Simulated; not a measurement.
# SbTe4SnRb2, PBE: a self-consistent calculation at fixed positions

Program: an electronic-structure code (development build), plane waves with its own PAW datasets. The cell is a crystal's, with a point defect. It was generated, and needn't be a real material.

## Input

Lengths are in Å, energies in eV and positions fractional. Keys for the starting density, mixing and convergence are left out.

```yaml
crystal:
  lattice:
    - [-4.556407, 4.64301, 3.890503]
    - [4.549043, -4.541432, 3.760626]
    - [4.48238, 4.467405, -3.769405]
  atoms:
    - { symbol: Sb, position: [0.015521, 0.030532, 0.020122] }
    - { symbol: Te, position: [0.434677, 0.421865, 0.355968] }
    - { symbol: Te, position: [0.561221, 0.898785, 0.969952] }
    - { symbol: Te, position: [0.091536, 0.101851, 0.679851] }
    - { symbol: Te, position: [0.930886, 0.58956, 0.015479] }
    - { symbol: Sn, position: [0.500159, 0.512839, 0.993996] }
    - { symbol: Rb, position: [0.016233, 0.499542, 0.499905] }
    - { symbol: Rb, position: [0.489522, 0.997419, 0.499035] }
kpoints:
  mp_grid: { grid: [3, 3, 3], shift: [0.0, 0.5, 0.5] }
magnetization:
  spin_polarized: false
scf:
  occupations: { method: gaussian, width: 0.0103 }
  lower_state_search: "off"
hamiltonian:
  pseudopotentials: { kind: paw }
  xc: pbe
basis:
  ecutwfc: 420
```

## Result

- Free energy: -46966.7944 eV per cell, -5870.8493 eV per atom (its zero depends on the PAW datasets)
- Energy extrapolated to zero smearing: -46966.7943 eV per cell
- Valence electrons: 111
- k-points at the start of the run: 14
- Spin: not polarised

Electrons near each atom are the smooth valence density's integral over a sphere (radii in Å: Sb 1.40, Te 1.40, Sn 1.40, Rb 1.40). The spheres may overlap, only waves up to 11 Å⁻¹ are summed, and the values aren't ionic charges.

| Atom | Electrons |
|---|---|
| Sb 1 | 12.98 |
| Te 2 | 14.09 |
| Te 3 | 14.13 |
| Te 4 | 14.13 |
| Te 5 | 14.06 |
| Sn 6 | 12.19 |
| Rb 7 | 7.45 |
| Rb 8 | 7.45 |

Long-wave Fourier components of the smooth valence density, as its integral over the cell times exp(-iG·r), in electrons:

| h k l | d, Å | Re | Im |
|---|---|---|---|
| 1 -1 0 | 6.465 | 23.5 | 2.52 |
| 0 0 1 | 6.361 | 23.5 | 1.68 |
| 1 0 0 | 5.935 | -0.55 | -4.42 |
| 1 0 -1 | 5.841 | 1.65 | 2.61 |
| 0 1 0 | 5.832 | -1.00 | -0.52 |
| 0 1 -1 | 5.782 | 1.52 | 0.62 |
| 1 -1 1 | 4.553 | 3.51 | 1.74 |
| 1 -1 -1 | 4.515 | 12.3 | 1.96 |
| 1 1 -1 | 3.825 | -14.5 | -2.32 |
| 2 -1 0 | 3.646 | 0.35 | -29.6 |
| 2 -1 -1 | 3.614 | 0.16 | -34.7 |
| 1 0 1 | 3.606 | 4.31 | 25.3 |
| 1 -2 0 | 3.575 | 0.64 | 35.0 |
| 0 1 1 | 3.573 | 3.11 | 32.9 |

This state isn't known to be the ground state.
